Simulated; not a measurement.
# Ba2ScWO6, a composed functional: a self-consistent calculation at fixed positions

Program: an electronic-structure code (development build), plane waves with its own PAW datasets. The cell is a known structure type with other elements put in, at an estimated volume. It was generated, and needn't be a real material.

## Input

Lengths are in Å, energies in eV and positions fractional. Keys for the starting density, mixing and convergence are left out.

```yaml
crystal:
  lattice:
    - [0.0, 5.61166688, 0.0]
    - [5.61166688, 0.0, 0.0]
    - [2.80583344, 2.80583344, -4.35498647]
  atoms:
    - { symbol: Ba, position: [0.75, 0.25, 0.5] }
    - { symbol: Ba, position: [0.25, 0.75, 0.5] }
    - { symbol: Sc, position: [0.0, 0.0, 0.0] }
    - { symbol: W, position: [0.5, 0.5, 0.0] }
    - { symbol: O, position: [0.238, 0.272, 0.0] }
    - { symbol: O, position: [0.272, 0.762, 0.0] }
    - { symbol: O, position: [0.762, 0.728, 0.0] }
    - { symbol: O, position: [0.728, 0.238, 0.0] }
    - { symbol: O, position: [0.28, 0.28, 0.44] }
    - { symbol: O, position: [0.72, 0.72, 0.56] }
kpoints:
  mp_grid: { grid: [4, 4, 4], shift: [0.0, 0.0, 0.5] }
magnetization:
  spin_polarized: false
scf:
  occupations: { method: fermi_dirac }
  lower_state_search: "off"
hamiltonian:
  pseudopotentials: { kind: paw }
  xc: { exchange: { slater: 0.37, rpbe: 0.63 }, correlation: pbe }
basis:
  ecutwfc: 420
```

## Result

- Free energy: -27497.9325 eV per cell, -2749.7932 eV per atom (its zero depends on the PAW datasets)
- Energy extrapolated to zero smearing: -27497.8857 eV per cell
- Valence electrons: 81
- k-points at the start of the run: 12
- Spin: not polarised

Electrons near each atom are the smooth valence density's integral over a sphere (radii in Å: Ba 1.40, Sc 1.40, W 1.40, O 0.95). The spheres may overlap, only waves up to 11 Å⁻¹ are summed, and the values aren't ionic charges.

| Atom | Electrons |
|---|---|
| Ba 1 | 7.41 |
| Ba 2 | 7.41 |
| Sc 3 | 10.17 |
| W 4 | 13.52 |
| O 5 | 5.74 |
| O 6 | 5.74 |
| O 7 | 5.74 |
| O 8 | 5.74 |
| O 9 | 5.72 |
| O 10 | 5.72 |

Long-wave Fourier components of the smooth valence density, as its integral over the cell times exp(-iG·r), in electrons:

| h k l | d, Å | Re | Im |
|---|---|---|---|
| 0 1 0 | 4.717 | -4.58 | 0.00 |
| 0 1 1 | 4.717 | -4.58 | 0.00 |
| 1 0 0 | 4.717 | -4.58 | 0.00 |
| 1 0 1 | 4.717 | -4.58 | 0.00 |
| 0 0 1 | 4.355 | 17.8 | 0.00 |
| 1 1 1 | 3.968 | 16.6 | 0.00 |
| 1 -1 0 | 3.968 | 16.6 | 0.00 |
| 1 1 0 | 2.933 | 11.3 | 0.00 |
| 1 1 2 | 2.933 | 11.3 | 0.00 |
| 1 -1 1 | 2.933 | 11.3 | 0.00 |
| 1 -1 -1 | 2.933 | 11.3 | 0.00 |
| 0 2 1 | 2.806 | 10.4 | 0.00 |
| 2 0 1 | 2.806 | 10.4 | 0.00 |
| 0 1 2 | 2.579 | 3.44 | 0.00 |

This state isn't known to be the ground state.
